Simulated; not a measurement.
# SeH2Ge, Hartree-Fock: a self-consistent calculation at fixed positions

Program: an electronic-structure code (development build), plane waves with its own PAW datasets. The cell is a known structure type with other elements put in, then strained and with its atoms displaced. It was generated, and needn't be a real material.

## Input

Lengths are in Å, energies in eV and positions fractional. Keys for the starting density, mixing and convergence are left out.

```yaml
crystal:
  lattice:
    - [0.013383, 2.794817, 2.819042]
    - [2.859739, -0.068571, 2.900996]
    - [2.828971, 2.846003, -0.037803]
  atoms:
    - { symbol: Se, position: [0.520682, 0.439715, 0.522554] }
    - { symbol: H, position: [0.297407, 0.188352, 0.2273] }
    - { symbol: H, position: [0.67391, 0.821068, 0.765824] }
    - { symbol: Ge, position: [0.989448, 0.022615, 0.998232] }
kpoints:
  mp_grid: { grid: [3, 3, 3], shift: [0, 0, 0] }
magnetization:
  spin_polarized: false
scf:
  occupations: { method: cold, width: 0.0307 }
hamiltonian:
  pseudopotentials: { kind: paw }
  xc: hf
basis:
  ecutwfc: 420
```

## Result

The hybrid ran on the mesh above. Its free energy and density were then corrected to a 6×5×5 mesh, by adding the change that a PBE run showed between the two meshes.

- Free energy: -9710.5442 eV per cell, -2427.6361 eV per atom (its zero depends on the PAW datasets)
- Valence electrons: 32
- k-points at the start of the run: 14
- Spin: not polarised

Electrons near each atom are the smooth valence density's integral over a sphere (radii in Å: Se 1.40, H 0.66, Ge 1.40). The spheres may overlap, only waves up to 11 Å⁻¹ are summed, and the values aren't ionic charges.

| Atom | Electrons |
|---|---|
| Se 1 | 14.97 |
| H 2 | 0.61 |
| H 3 | 0.56 |
| Ge 4 | 12.36 |

Long-wave Fourier components of the smooth valence density, as its integral over the cell times exp(-iG·r), in electrons:

| h k l | d, Å | Re | Im |
|---|---|---|---|
| 0 1 0 | 3.368 | -0.19 | -5.80 |
| 0 0 1 | 3.320 | -1.21 | 1.66 |
| 1 1 1 | 3.263 | -1.66 | -1.80 |
| 1 0 0 | 3.243 | -1.93 | 2.02 |
| 1 1 0 | 2.877 | 18.1 | 1.85 |
| 1 0 1 | 2.853 | 18.0 | -2.23 |
| 0 1 1 | 2.837 | 18.1 | 1.23 |
| 0 1 -1 | 2.069 | 15.3 | 2.91 |
| 1 2 1 | 2.036 | 15.0 | 2.33 |
| 1 -1 0 | 2.017 | 14.6 | -2.36 |
| 1 1 2 | 2.006 | 15.9 | -0.55 |
| 1 0 -1 | 2.005 | 15.7 | 0.53 |
| 2 1 1 | 1.985 | 15.7 | -0.02 |
| 1 2 0 | 1.760 | 0.51 | -5.45 |

This state isn't known to be the ground state.
